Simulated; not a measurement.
# In3Th, r2SCAN: a self-consistent calculation at fixed positions

Program: an electronic-structure code (development build), plane waves with its own PAW datasets. The cell is a crystal's, with a point defect. It was generated, and needn't be a real material.

## Input

Lengths are in Å, energies in eV and positions fractional. Keys for the starting density, mixing and convergence are left out.

```yaml
crystal:
  lattice:
    - [4.888895, 0.038318, -0.021699]
    - [0.038318, 4.794723, -0.021206]
    - [-0.021699, -0.021206, 4.896162]
  atoms:
    - { symbol: In, position: [0.016584, 0.101574, 0.957916] }
    - { symbol: In, position: [0.045632, 0.556697, 0.557078] }
    - { symbol: Th, position: [0.492101, 0.994591, 0.545496] }
    - { symbol: In, position: [0.552074, 0.466128, 0.939494] }
kpoints:
  mp_grid: { grid: [4, 4, 4], shift: [0.0, 0.0, 0.0] }
magnetization:
  spin_polarized: false
scf:
  occupations: { method: fermi_dirac }
  lower_state_search: "off"
hamiltonian:
  pseudopotentials: { kind: paw }
  xc: r2scan
basis:
  ecutwfc: 500
```

## Result

- Free energy: -30080.4334 eV per cell, -7520.1083 eV per atom (its zero depends on the PAW datasets)
- Energy extrapolated to zero smearing: -30080.3912 eV per cell
- Valence electrons: 51
- k-points at the start of the run: 36
- Spin: not polarised

Electrons near each atom are the smooth valence density's integral over a sphere (radii in Å: In 1.40, Th 1.40). The spheres may overlap, only waves up to 11 Å⁻¹ are summed, and the values aren't ionic charges.

| Atom | Electrons |
|---|---|
| In 1 | 11.52 |
| In 2 | 11.52 |
| Th 3 | 8.50 |
| In 4 | 11.56 |

Long-wave Fourier components of the smooth valence density, as its integral over the cell times exp(-iG·r), in electrons:

| h k l | d, Å | Re | Im |
|---|---|---|---|
| 0 0 1 | 4.896 | 2.74 | 12.3 |
| 1 0 0 | 4.888 | 2.93 | -1.09 |
| 0 1 0 | 4.794 | -4.05 | -4.39 |
| 1 0 -1 | 3.474 | -2.51 | 3.58 |
| 1 1 0 | 3.450 | 3.16 | -2.04 |
| 1 0 1 | 3.444 | -2.26 | 4.81 |
| 0 1 -1 | 3.440 | 0.86 | -6.79 |
| 0 1 1 | 3.411 | 2.72 | -12.0 |
| 1 -1 0 | 3.396 | 1.41 | -0.74 |
| 1 1 -1 | 2.837 | 20.0 | -10.3 |
| 1 1 1 | 2.804 | 20.0 | -8.01 |
| 1 -1 1 | 2.791 | 21.7 | 1.08 |
| 1 -1 -1 | 2.790 | 20.4 | 0.13 |
| 0 0 2 | 2.448 | 16.2 | 1.99 |

This state isn't known to be the ground state.
